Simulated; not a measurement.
# DyPd3B, a composed functional: a self-consistent calculation at fixed positions

Program: an electronic-structure code (development build), plane waves with its own PAW datasets. The cell is strained, with displaced atoms. It was generated, and needn't be a real material.

## Input

Lengths are in Å, energies in eV and positions fractional. Keys for the starting density, mixing and convergence are left out.

```yaml
crystal:
  lattice:
    - [4.15057, -0.016756, 0.024261]
    - [-0.016756, 4.141208, -0.036147]
    - [0.024261, -0.036147, 4.135354]
  atoms:
    - { symbol: Dy, position: [0.976257, 0.986929, 0.961165] }
    - { symbol: Pd, position: [0.984845, 0.532272, 0.533895] }
    - { symbol: Pd, position: [0.525978, 0.020504, 0.530047] }
    - { symbol: Pd, position: [0.477366, 0.532318, 0.995751] }
    - { symbol: B, position: [0.515074, 0.459154, 0.545896] }
kpoints:
  mp_grid: { grid: [4, 4, 4], shift: [0.0, 0.5, 0.5] }
magnetization:
  spin_polarized: false
scf:
  occupations: { method: cold, width: 0.0651 }
hamiltonian:
  pseudopotentials: { kind: paw }
  xc: { exchange: r2scan, correlation: pbe }
basis:
  ecutwfc: 500
```

## Result

- Free energy: -31725.2633 eV per cell, -6345.0527 eV per atom (its zero depends on the PAW datasets)
- Energy extrapolated to zero smearing: -31725.2568 eV per cell
- Valence electrons: 77
- k-points at the start of the run: 32
- Spin: not polarised

Electrons near each atom are the smooth valence density's integral over a sphere (radii in Å: Dy 1.40, Pd 1.40, B 1.15). The spheres may overlap, only waves up to 11 Å⁻¹ are summed, and the values aren't ionic charges.

| Atom | Electrons |
|---|---|
| Dy 1 | 18.08 |
| Pd 2 | 17.77 |
| Pd 3 | 17.86 |
| Pd 4 | 17.77 |
| B 5 | 3.82 |

Long-wave Fourier components of the smooth valence density, as its integral over the cell times exp(-iG·r), in electrons:

| h k l | d, Å | Re | Im |
|---|---|---|---|
| 1 0 0 | 4.150 | -0.84 | 4.13 |
| 0 1 0 | 4.141 | -0.48 | 4.64 |
| 0 0 1 | 4.135 | -0.75 | 10.3 |
| 0 1 -1 | 2.951 | 2.24 | 0.82 |
| 1 0 1 | 2.946 | 0.73 | -0.31 |
| 1 -1 0 | 2.943 | 1.99 | 1.20 |
| 1 1 0 | 2.920 | 2.43 | 6.94 |
| 1 0 -1 | 2.912 | 2.78 | -5.41 |
| 0 1 1 | 2.901 | 1.36 | 4.91 |
| 1 -1 1 | 2.421 | 36.9 | 6.05 |
| 1 1 -1 | 2.390 | 37.6 | -1.38 |
| 1 1 1 | 2.380 | 34.8 | -2.70 |
| 1 -1 -1 | 2.375 | 35.5 | 7.16 |
| 2 0 0 | 2.075 | 31.7 | 3.70 |

This state isn't known to be the ground state.
